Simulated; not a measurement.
# KCo2Se2, r2SCAN: a self-consistent calculation at fixed positions

Program: an electronic-structure code (development build), plane waves with its own PAW datasets. The cell is a known structure type with other elements put in, at an estimated volume. It was generated, and needn't be a real material.

## Input

Lengths are in Å, energies in eV and positions fractional. Keys for the starting density, mixing and convergence are left out.

```yaml
crystal:
  lattice:
    - [0.0, 3.94529282, 0.0]
    - [3.94529282, 0.0, 0.0]
    - [1.97264691, 1.97264691, -6.7685766]
  atoms:
    - { symbol: K, position: [0.0, 0.0, 0.0] }
    - { symbol: Co, position: [0.75, 0.25, 0.5] }
    - { symbol: Co, position: [0.25, 0.75, 0.5] }
    - { symbol: Se, position: [0.35429, 0.35429, 0.29142] }
    - { symbol: Se, position: [0.64571, 0.64571, 0.70858] }
kpoints:
  mp_grid: { grid: [5, 5, 3], shift: [0.0, 0.0, 0.0] }
magnetization:
  spin_polarized: false
scf:
  occupations: { method: fermi_dirac }
  lower_state_search: "off"
hamiltonian:
  pseudopotentials: { kind: paw }
  xc: r2scan
basis:
  ecutwfc: 500
```

## Result

- Free energy: -22763.6979 eV per cell, -4552.7396 eV per atom (its zero depends on the PAW datasets)
- Energy extrapolated to zero smearing: -22763.5825 eV per cell
- Valence electrons: 75
- k-points at the start of the run: 24
- Spin: not polarised

Electrons near each atom are the smooth valence density's integral over a sphere (radii in Å: K 1.40, Co 1.39, Se 1.40). The spheres may overlap, only waves up to 11 Å⁻¹ are summed, and the values aren't ionic charges.

| Atom | Electrons |
|---|---|
| K 1 | 7.82 |
| Co 2 | 16.61 |
| Co 3 | 16.61 |
| Se 4 | 15.16 |
| Se 5 | 15.16 |

Long-wave Fourier components of the smooth valence density, as its integral over the cell times exp(-iG·r), in electrons:

| h k l | d, Å | Re | Im |
|---|---|---|---|
| 0 0 1 | 6.769 | -31.7 | 0.00 |
| 0 1 0 | 3.788 | -9.10 | 0.00 |
| 0 1 1 | 3.788 | -9.10 | 0.00 |
| 1 0 0 | 3.788 | -9.10 | 0.00 |
| 1 0 1 | 3.788 | -9.10 | 0.00 |
| 0 0 2 | 3.384 | 11.8 | 0.00 |
| 0 1 2 | 2.970 | 24.9 | 0.00 |
| 0 1 -1 | 2.970 | 24.9 | 0.00 |
| 1 0 2 | 2.970 | 24.9 | 0.00 |
| 1 0 -1 | 2.970 | 24.9 | 0.00 |
| 1 -1 0 | 2.790 | 1.19 | 0.00 |
| 1 1 1 | 2.790 | 1.19 | 0.00 |
| 1 1 2 | 2.579 | 22.5 | 0.00 |
| 1 -1 1 | 2.579 | 22.5 | 0.00 |

This state isn't known to be the ground state.
